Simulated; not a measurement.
# Ce6Ga2, revPBE: a self-consistent calculation at fixed positions

Program: an electronic-structure code (development build), plane waves with its own PAW datasets. The cell is strained, with displaced atoms. It was generated, and needn't be a real material.

## Input

Lengths are in Å, energies in eV and positions fractional. Keys for the starting density, mixing and convergence are left out.

```yaml
crystal:
  lattice:
    - [10.483761, -0.073457, 0.147791]
    - [-0.036729, 5.29408, 0.00043]
    - [0.073896, 0.00043, 5.341371]
  atoms:
    - { symbol: Ce, position: [0.016941, 0.535189, 0.485228] }
    - { symbol: Ce, position: [0.475838, 0.546421, 0.466947] }
    - { symbol: Ce, position: [0.252783, 0.027571, 0.556094] }
    - { symbol: Ce, position: [0.750372, 0.966265, 0.468369] }
    - { symbol: Ce, position: [0.256639, 0.507609, 0.036531] }
    - { symbol: Ce, position: [0.757183, 0.463402, 0.952609] }
    - { symbol: Ga, position: [0.987884, 0.981427, 0.985275] }
    - { symbol: Ga, position: [0.492687, 0.044906, 0.981563] }
kpoints:
  mp_grid: { grid: [2, 4, 4], shift: [0.0, 0.5, 0.0] }
magnetization:
  spin_polarized: false
scf:
  occupations: { method: fermi_dirac }
  lower_state_search: "off"
hamiltonian:
  pseudopotentials: { kind: paw }
  xc: revpbe
basis:
  ecutwfc: 420
```

## Result

- Free energy: -47068.2825 eV per cell, -5883.5353 eV per atom (its zero depends on the PAW datasets)
- Energy extrapolated to zero smearing: -47067.4496 eV per cell
- Valence electrons: 98
- k-points at the start of the run: 16
- Spin: not polarised

Electrons near each atom are the smooth valence density's integral over a sphere (radii in Å: Ce 1.40, Ga 1.40). The spheres may overlap, only waves up to 11 Å⁻¹ are summed, and the values aren't ionic charges.

| Atom | Electrons |
|---|---|
| Ce 1 | 9.29 |
| Ce 2 | 9.32 |
| Ce 3 | 9.31 |
| Ce 4 | 9.27 |
| Ce 5 | 9.32 |
| Ce 6 | 9.26 |
| Ga 7 | 11.68 |
| Ga 8 | 11.68 |

Long-wave Fourier components of the smooth valence density, as its integral over the cell times exp(-iG·r), in electrons:

| h k l | d, Å | Re | Im |
|---|---|---|---|
| 1 0 0 | 10.480 | -0.09 | -2.48 |
| 0 0 1 | 5.340 | 5.91 | 1.63 |
| 0 1 0 | 5.294 | 5.71 | 1.29 |
| 2 0 0 | 5.240 | 5.13 | 5.37 |
| 1 0 1 | 4.812 | -0.23 | 2.66 |
| 1 -1 0 | 4.752 | 0.60 | -1.30 |
| 1 0 -1 | 4.705 | 0.14 | 1.11 |
| 1 1 0 | 4.699 | -0.53 | 6.25 |
| 2 0 1 | 3.793 | 8.12 | 1.73 |
| 0 1 1 | 3.760 | 10.0 | -1.67 |
| 0 1 -1 | 3.759 | 6.36 | -10.5 |
| 2 -1 0 | 3.750 | 8.24 | -1.16 |
| 2 1 0 | 3.698 | 8.26 | 3.27 |
| 2 0 -1 | 3.689 | 8.49 | 3.64 |

This state isn't known to be the ground state.
